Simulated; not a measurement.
# NiBr2, r2SCAN with spin-orbit coupling: a self-consistent calculation at fixed positions

Program: an electronic-structure code (development build), plane waves with its own PAW datasets. The cell is a known structure type with other elements put in, then strained and with its atoms displaced. It was generated, and needn't be a real material.

## Input

Lengths are in Å, energies in eV and positions fractional. Keys for the starting density, mixing and convergence are left out.

```yaml
crystal:
  lattice:
    - [1.848367, 3.148626, 0.001292]
    - [-1.928673, 3.194991, -0.012697]
    - [0.023264, -0.010951, 6.289289]
  atoms:
    - { symbol: Ni, position: [0.041529, 0.968498, 0.999199], spin: 2, spin_axis: [0.0037, -0.00174, 0.99999] }
    - { symbol: Br, position: [0.308351, 0.361802, 0.268191] }
    - { symbol: Br, position: [0.669831, 0.598348, 0.748938] }
kpoints:
  mp_grid: { grid: [6, 6, 3], shift: [0.0, 0.5, 0.0] }
magnetization:
  noncollinear: true
  spin_orbit: true
scf:
  occupations: { method: fermi_dirac }
hamiltonian:
  pseudopotentials: { kind: paw_fr }
  xc: r2scan
basis:
  ecutwfc: 500
```

## Result

- Free energy: -11424.2549 eV per cell, -3808.0850 eV per atom (its zero depends on the PAW datasets)
- Energy extrapolated to zero smearing: -11424.2547 eV per cell
- Valence electrons: 32
- k-points at the start of the run: 108
- Spin: spinor wavefunctions
- Total spin moment of the cell: about (0.0, 0.0, 2.0) μB

Electrons near each atom are the smooth valence density's integral over a sphere (radii in Å: Ni 1.38, Br 1.40). The spheres may overlap, only waves up to 11 Å⁻¹ are summed, and the values aren't ionic charges. The spin moments are the program's own, under a smooth weight round each atom that overlaps its neighbours', so an atom can show some of a neighbour's spin and they needn't add up to the total.

| Atom | Electrons | Spin moment (x, y, z), μB |
|---|---|---|
| Ni 1 | 16.89 | 0.01, 0.00, 1.53 |
| Br 2 | 6.06 | 0.00, 0.00, 0.15 |
| Br 3 | 6.08 | 0.00, 0.00, 0.15 |

Long-wave Fourier components of the smooth valence density, as the integral over the cell of the density times exp(-iG·r), in electrons:

| h k l | d, Å | Re | Im |
|---|---|---|---|
| 0 0 1 | 6.289 | 15.9 | 0.10 |
| 0 1 0 | 3.281 | 8.82 | 2.14 |
| 1 0 0 | 3.210 | 10.7 | -3.76 |
| 1 1 0 | 3.171 | 11.9 | -1.24 |
| 0 0 2 | 3.145 | 7.57 | 0.81 |
| 0 1 -1 | 2.918 | 16.8 | 3.22 |
| 0 1 1 | 2.899 | 9.53 | 2.44 |
| 1 0 1 | 2.864 | 8.11 | -3.43 |
| 1 0 -1 | 2.854 | 17.4 | -2.89 |
| 1 1 -1 | 2.835 | 8.43 | -2.09 |
| 1 1 1 | 2.828 | 17.9 | -0.09 |
| 0 1 -2 | 2.279 | 13.1 | 2.57 |
| 0 1 2 | 2.261 | 13.4 | 2.42 |
| 1 0 2 | 2.251 | 12.4 | -2.91 |

This state isn't known to be the ground state.
